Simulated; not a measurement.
# O4Ag2Ga2, r2SCAN: a self-consistent calculation at fixed positions

Program: an electronic-structure code (development build), plane waves with its own PAW datasets. The cell matches entry 1509345 of the Crystallography Open Database, at 1.000 times its volume per atom.

## Input

Lengths are in Å, energies in eV and positions fractional. Keys for the starting density, mixing and convergence are left out.

```yaml
crystal:
  lattice:
    - [3.030832, 0.0, 0.0]
    - [-1.515416, 2.624781, 0.0]
    - [0.0, 0.0, 12.370147]
  atoms:
    - { symbol: O, position: [0.3333, 0.6667, 0.0804] }
    - { symbol: O, position: [0.6666, 0.3333, 0.5804] }
    - { symbol: O, position: [0.3333, 0.6667, 0.4196] }
    - { symbol: O, position: [0.6667, 0.3334, 0.9196] }
    - { symbol: Ag, position: [0.3333, 0.6667, 0.25] }
    - { symbol: Ag, position: [0.6666, 0.3333, 0.75] }
    - { symbol: Ga, position: [0.0, 0.0, 0.0] }
    - { symbol: Ga, position: [0.0, 0.0, 0.5] }
kpoints:
  mp_grid: { grid: [7, 7, 2], shift: [0.0, 0.0, 0.0] }
magnetization:
  spin_polarized: false
scf:
  occupations: { method: fermi_dirac, width: 0.0308 }
  lower_state_search: "off"
hamiltonian:
  pseudopotentials: { kind: paw }
  xc: r2scan
basis:
  ecutwfc: 500
```

## Result

- Free energy: -25063.6913 eV per cell, -3132.9614 eV per atom (its zero depends on the PAW datasets)
- Energy extrapolated to zero smearing: -25063.6913 eV per cell
- Valence electrons: 88
- k-points at the start of the run: 50
- Spin: not polarised

Electrons near each atom are the smooth valence density's integral over a sphere (radii in Å: O 0.95, Ag 1.40, Ga 1.40). The spheres may overlap, only waves up to 11 Å⁻¹ are summed, and the values aren't ionic charges.

| Atom | Electrons |
|---|---|
| O 1 | 5.76 |
| O 2 | 5.76 |
| O 3 | 5.76 |
| O 4 | 5.76 |
| Ag 5 | 18.14 |
| Ag 6 | 18.14 |
| Ga 7 | 12.71 |
| Ga 8 | 12.71 |

Long-wave Fourier components of the smooth valence density, as the integral over the cell of the density times exp(-iG·r), in electrons:

| h k l | d, Å | Re | Im |
|---|---|---|---|
| 0 0 2 | 6.185 | 1.11 | 0.00 |
| 0 0 4 | 3.092 | 36.2 | 0.00 |
| 0 1 0 | 2.625 | -2.79 | 0.00 |
| 1 0 0 | 2.625 | -2.79 | 0.00 |
| 1 -1 0 | 2.625 | -2.79 | -0.01 |
| 0 1 1 | 2.568 | 25.9 | 0.00 |
| 0 1 -1 | 2.568 | -26.0 | 0.00 |
| 1 0 1 | 2.568 | -25.9 | -0.01 |
| 1 0 -1 | 2.568 | 25.9 | 0.01 |
| 1 -1 1 | 2.568 | 25.9 | 0.01 |
| 1 -1 -1 | 2.568 | -25.9 | -0.01 |
| 0 1 2 | 2.416 | 22.4 | 0.00 |
| 0 1 -2 | 2.416 | 22.4 | 0.00 |
| 1 0 2 | 2.416 | 22.4 | 0.00 |

This state isn't known to be the ground state.
